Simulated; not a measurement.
# Ru2LiO6Ag3, r2SCAN: a self-consistent calculation at fixed positions

Program: an electronic-structure code (development build), plane waves with its own PAW datasets. The cell matches entry 7700109 of the Crystallography Open Database, at 1.042 times its volume per atom.

## Input

Lengths are in Å, energies in eV and positions fractional. Keys for the starting density, mixing and convergence are left out.

```yaml
crystal:
  lattice:
    - [2.648643, 4.579514, 0.0]
    - [2.648643, -4.579514, 0.0]
    - [1.792029, 0.0, -6.368532]
  atoms:
    - { symbol: Ru, position: [0.3337, 0.6663, 0.0] }
    - { symbol: Ru, position: [0.6663, 0.3337, 0.0] }
    - { symbol: Li, position: [0.0, 0.0, 0.0] }
    - { symbol: O, position: [0.39, 0.39, 0.848] }
    - { symbol: O, position: [0.61, 0.61, 0.152] }
    - { symbol: O, position: [0.7214, 0.0746, 0.836] }
    - { symbol: O, position: [0.9254, 0.2786, 0.164] }
    - { symbol: O, position: [0.2786, 0.9254, 0.164] }
    - { symbol: O, position: [0.0746, 0.7214, 0.836] }
    - { symbol: Ag, position: [0.8234, 0.1766, 0.5] }
    - { symbol: Ag, position: [0.1766, 0.8234, 0.5] }
    - { symbol: Ag, position: [0.5, 0.5, 0.5] }
kpoints:
  mp_grid: { grid: [4, 4, 3], shift: [0.5, 0.5, 0.0] }
magnetization:
  spin_polarized: false
scf:
  occupations: { method: methfessel_paxton, width: 0.176 }
  lower_state_search: "off"
hamiltonian:
  pseudopotentials: { kind: paw }
  xc: r2scan
basis:
  ecutwfc: 500
```

## Result

- Free energy: -38204.2409 eV per cell, -3183.6867 eV per atom (its zero depends on the PAW datasets)
- Energy extrapolated to zero smearing: -38204.2359 eV per cell
- Valence electrons: 128
- k-points at the start of the run: 16
- Spin: not polarised

Electrons near each atom are the smooth valence density's integral over a sphere (radii in Å: Ru 1.40, Li 1.40, O 0.95, Ag 1.40). The spheres may overlap, only waves up to 11 Å⁻¹ are summed, and the values aren't ionic charges.

| Atom | Electrons |
|---|---|
| Ru 1 | 15.56 |
| Ru 2 | 15.56 |
| Li 3 | 3.46 |
| O 4 | 5.69 |
| O 5 | 5.69 |
| O 6 | 5.68 |
| O 7 | 5.68 |
| O 8 | 5.68 |
| O 9 | 5.68 |
| Ag 10 | 18.04 |
| Ag 11 | 18.04 |
| Ag 12 | 17.96 |

Long-wave Fourier components of the smooth valence density, as the integral over the cell of the density times exp(-iG·r), in electrons:

| h k l | d, Å | Re | Im |
|---|---|---|---|
| 0 0 1 | 6.369 | -2.69 | 0.00 |
| 1 -1 0 | 4.580 | -15.5 | 0.00 |
| 0 1 0 | 4.455 | -12.3 | 0.00 |
| 1 0 0 | 4.455 | -12.3 | 0.00 |
| 0 1 1 | 4.140 | -8.10 | 0.00 |
| 1 0 1 | 4.140 | -8.10 | 0.00 |
| 1 -1 1 | 3.718 | -6.35 | 0.00 |
| 1 -1 -1 | 3.718 | -6.35 | 0.00 |
| 0 1 -1 | 3.302 | -8.13 | 0.00 |
| 1 0 -1 | 3.302 | -8.13 | 0.00 |
| 0 0 2 | 3.184 | 49.5 | 0.00 |
| 0 1 2 | 2.941 | -8.41 | 0.00 |
| 1 0 2 | 2.941 | -8.41 | 0.00 |
| 1 1 1 | 2.625 | -32.0 | 0.00 |

This state isn't known to be the ground state.
